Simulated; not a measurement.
# Si2Ca4Mg2Se8, BLYP: a self-consistent calculation at fixed positions

Program: an electronic-structure code (development build), plane waves with its own PAW datasets. The cell is a known structure type with other elements put in, at an estimated volume. It was generated, and needn't be a real material.

## Input

Lengths are in Å, energies in eV and positions fractional. Keys for the starting density, mixing and convergence are left out.

```yaml
crystal:
  lattice:
    - [8.355276, 0.0, 0.0]
    - [0.0, 7.140803, 0.0]
    - [0.0, 0.0, 6.836135]
  atoms:
    - { symbol: Si, position: [0.0, 0.3233, 0.0018] }
    - { symbol: Si, position: [0.5, 0.6767, 0.5018] }
    - { symbol: Ca, position: [0.25326, 0.17867, 0.4933] }
    - { symbol: Ca, position: [0.24674, 0.82133, 0.9933] }
    - { symbol: Ca, position: [0.74674, 0.17867, 0.4933] }
    - { symbol: Ca, position: [0.75326, 0.82133, 0.9933] }
    - { symbol: Mg, position: [0.0, 0.6538, 0.505] }
    - { symbol: Mg, position: [0.5, 0.3462, 0.005] }
    - { symbol: Se, position: [0.23096, 0.16073, 0.12308] }
    - { symbol: Se, position: [0.26904, 0.83927, 0.62308] }
    - { symbol: Se, position: [0.76904, 0.16073, 0.12308] }
    - { symbol: Se, position: [0.73096, 0.83927, 0.62308] }
    - { symbol: Se, position: [0.0, 0.30609, 0.65144] }
    - { symbol: Se, position: [0.5, 0.69391, 0.15144] }
    - { symbol: Se, position: [0.0, 0.64227, 0.1092] }
    - { symbol: Se, position: [0.5, 0.35773, 0.6092] }
kpoints:
  mp_grid: { grid: [2, 3, 3], shift: [0.0, 0.0, 0.5] }
magnetization:
  spin_polarized: false
scf:
  occupations: { method: fermi_dirac, width: 0.1089 }
  lower_state_search: "off"
hamiltonian:
  pseudopotentials: { kind: paw }
  xc: blyp
basis:
  ecutwfc: 420
```

## Result

- Free energy: -56277.5410 eV per cell, -3517.3463 eV per atom (its zero depends on the PAW datasets)
- Energy extrapolated to zero smearing: -56277.5014 eV per cell
- Valence electrons: 196
- k-points at the start of the run: 8
- Spin: not polarised

Electrons near each atom are the smooth valence density's integral over a sphere (radii in Å: Si 1.40, Ca 1.40, Mg 1.40, Se 1.40). The spheres may overlap, only waves up to 11 Å⁻¹ are summed, and the values aren't ionic charges.

| Atom | Electrons |
|---|---|
| Si 1 | 3.38 |
| Si 2 | 3.38 |
| Ca 3 | 8.87 |
| Ca 4 | 8.87 |
| Ca 5 | 8.87 |
| Ca 6 | 8.87 |
| Mg 7 | 8.82 |
| Mg 8 | 8.82 |
| Se 9 | 15.29 |
| Se 10 | 15.29 |
| Se 11 | 15.29 |
| Se 12 | 15.29 |
| Se 13 | 15.31 |
| Se 14 | 15.31 |
| Se 15 | 15.31 |
| Se 16 | 15.31 |

Long-wave Fourier components of the smooth valence density, as its integral over the cell times exp(-iG·r), in electrons:

| h k l | d, Å | Re | Im |
|---|---|---|---|
| 0 1 0 | 7.141 | 4.82 | 0.00 |
| 1 1 0 | 5.428 | 0.00 | -0.17 |
| 1 -1 0 | 5.428 | 0.00 | 0.17 |
| 1 0 1 | 5.291 | -1.11 | 0.91 |
| 1 0 -1 | 5.291 | -1.11 | -0.91 |
| 0 1 1 | 4.938 | 0.43 | 7.94 |
| 0 1 -1 | 4.938 | -0.43 | 7.94 |
| 1 1 1 | 4.251 | 2.49 | 0.47 |
| 1 1 -1 | 4.251 | 2.49 | -0.47 |
| 1 -1 1 | 4.251 | 2.49 | 0.47 |
| 1 -1 -1 | 4.251 | 2.49 | -0.47 |
| 2 0 0 | 4.178 | -7.07 | 0.00 |
| 2 1 0 | 3.606 | -70.4 | 0.00 |
| 2 -1 0 | 3.606 | -70.4 | 0.00 |

This state isn't known to be the ground state.
